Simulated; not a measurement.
# Y2La2S4, r2SCAN with spin-orbit coupling: a self-consistent calculation at fixed positions

Program: an electronic-structure code (development build), plane waves with its own PAW datasets. The cell is a known structure type with other elements put in, at an estimated volume. It was generated, and needn't be a real material.

## Input

Lengths are in Å, energies in eV and positions fractional. Keys for the starting density, mixing and convergence are left out.

```yaml
crystal:
  lattice:
    - [1.942861, 3.365132, 0.0]
    - [-1.942861, 3.365132, 0.0]
    - [0.0, 0.0, 15.122339]
  atoms:
    - { symbol: "Y", position: [0.33333, 0.33334, 0.25] }
    - { symbol: "Y", position: [0.66666, 0.66667, 0.75] }
    - { symbol: La, position: [0.0, 0.0, 0.0] }
    - { symbol: La, position: [0.0, 0.0, 0.5] }
    - { symbol: S, position: [0.33333, 0.33334, 0.5996] }
    - { symbol: S, position: [0.66666, 0.66667, 0.0996] }
    - { symbol: S, position: [0.33333, 0.33334, 0.9004] }
    - { symbol: S, position: [0.66667, 0.66667, 0.4004] }
kpoints:
  mp_grid: { grid: [5, 5, 2], shift: [0.0, 0.0, 0.0] }
magnetization:
  noncollinear: true
  spin_orbit: true
scf:
  occupations: { method: fermi_dirac }
hamiltonian:
  pseudopotentials: { kind: paw_fr }
  xc: r2scan
basis:
  ecutwfc: 500
```

## Result

- Free energy: -23848.1899 eV per cell, -2981.0237 eV per atom (its zero depends on the PAW datasets)
- Energy extrapolated to zero smearing: -23848.1619 eV per cell
- Valence electrons: 68
- k-points at the start of the run: 10
- Spin: spinor wavefunctions, with every site's spin moment under 0.01 μB

Electrons near each atom are the smooth valence density's integral over a sphere (radii in Å: Y 1.40, La 1.40, S 1.32). The spheres may overlap, only waves up to 11 Å⁻¹ are summed, and the values aren't ionic charges.

| Atom | Electrons |
|---|---|
| Y 1 | 8.67 |
| Y 2 | 8.67 |
| La 3 | 8.43 |
| La 4 | 8.43 |
| S 5 | 5.51 |
| S 6 | 5.51 |
| S 7 | 5.51 |
| S 8 | 5.51 |

Long-wave Fourier components of the smooth valence density, as its integral over the cell times exp(-iG·r), in electrons:

| h k l | d, Å | Re | Im |
|---|---|---|---|
| 0 0 2 | 7.561 | 5.99 | 0.00 |
| 0 0 4 | 3.781 | 12.8 | 0.00 |
| 0 1 0 | 3.365 | -2.33 | 0.00 |
| 1 0 0 | 3.365 | -2.33 | 0.00 |
| 1 1 0 | 3.365 | -2.33 | 0.00 |
| 0 1 1 | 3.285 | -3.55 | 0.00 |
| 0 1 -1 | 3.285 | 3.55 | 0.00 |
| 1 0 1 | 3.285 | -3.55 | 0.00 |
| 1 0 -1 | 3.285 | 3.55 | 0.00 |
| 1 1 1 | 3.285 | 3.55 | 0.00 |
| 1 1 -1 | 3.285 | -3.55 | 0.00 |
| 0 1 2 | 3.074 | 11.7 | 0.00 |
| 0 1 -2 | 3.074 | 11.7 | 0.00 |
| 1 0 2 | 3.074 | 11.7 | 0.00 |

This state isn't known to be the ground state.
